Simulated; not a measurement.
# Cr2Cl2O2, PBE: a self-consistent calculation at fixed positions

Program: an electronic-structure code (development build), plane waves with its own PAW datasets. The cell is a known structure type with other elements put in, at an estimated volume. It was generated, and needn't be a real material.

## Input

Lengths are in Å, energies in eV and positions fractional. Keys for the starting density, mixing and convergence are left out.

```yaml
crystal:
  lattice:
    - [3.49374195, 0.0, 0.0]
    - [0.0, 3.49374195, 0.0]
    - [0.0, 0.0, 6.60792576]
  atoms:
    - { symbol: Cr, position: [0.25, 0.25, 0.32904], spin: 3, spin_axis: [0.51957, -0.26836, -0.81119] }
    - { symbol: Cr, position: [0.75, 0.75, 0.67096], spin: 3, spin_axis: [-0.20249, 0.94259, -0.26556] }
    - { symbol: Cl, position: [0.75, 0.75, 0.1472] }
    - { symbol: Cl, position: [0.25, 0.25, 0.8528] }
    - { symbol: O, position: [0.75, 0.25, 0.5] }
    - { symbol: O, position: [0.25, 0.75, 0.5] }
kpoints:
  mp_grid: { grid: [5, 5, 3], shift: [0.5, 0.5, 0.0] }
magnetization:
  noncollinear: true
  spin_orbit: false
scf:
  occupations: { method: fermi_dirac }
hamiltonian:
  pseudopotentials: { kind: paw }
  xc: pbe
basis:
  ecutwfc: 420
```

## Result

- Free energy: -10050.6719 eV per cell, -1675.1120 eV per atom (its zero depends on the PAW datasets)
- Energy extrapolated to zero smearing: -10050.6431 eV per cell
- Valence electrons: 54
- k-points at the start of the run: 12
- Spin: spinor wavefunctions
- Total spin moment of the cell: about (1.4, 3.1, -4.9) μB

Electrons near each atom are the smooth valence density's integral over a sphere (radii in Å: Cr 1.40, Cl 1.28, O 0.95). The spheres may overlap, only waves up to 11 Å⁻¹ are summed, and the values aren't ionic charges. The spin moments are the program's own, under a smooth weight round each atom that overlaps its neighbours', so an atom can show some of a neighbour's spin and they needn't add up to the total.

| Atom | Electrons | Spin moment (x, y, z), μB |
|---|---|---|
| Cr 1 | 13.20 | 0.68, 1.45, -2.32 |
| Cr 2 | 13.20 | 0.68, 1.45, -2.31 |
| Cl 3 | 6.24 | 0.01, 0.02, -0.03 |
| Cl 4 | 6.24 | 0.01, 0.02, -0.03 |
| O 5 | 5.63 | 0.03, 0.07, -0.11 |
| O 6 | 5.63 | 0.03, 0.07, -0.11 |

Long-wave Fourier components of the smooth valence density, as the integral over the cell of the density times exp(-iG·r), in electrons:

| h k l | d, Å | Re | Im |
|---|---|---|---|
| 0 0 1 | 6.608 | -16.0 | 0.00 |
| 0 0 2 | 3.304 | -3.40 | 0.00 |
| 0 1 1 | 3.089 | -10.7 | 0.00 |
| 0 1 -1 | 3.089 | 10.7 | 0.00 |
| 1 0 1 | 3.089 | -10.7 | 0.00 |
| 1 0 -1 | 3.089 | 10.7 | 0.00 |
| 1 1 0 | 2.470 | -13.5 | 0.00 |
| 1 -1 0 | 2.470 | 13.5 | 0.00 |
| 0 1 2 | 2.401 | 17.8 | 0.00 |
| 0 1 -2 | 2.401 | -17.8 | 0.00 |
| 1 0 2 | 2.401 | 17.8 | 0.00 |
| 1 0 -2 | 2.401 | -17.8 | 0.00 |
| 1 1 1 | 2.314 | -2.42 | 0.00 |
| 1 1 -1 | 2.314 | -2.42 | 0.00 |

This state isn't known to be the ground state.
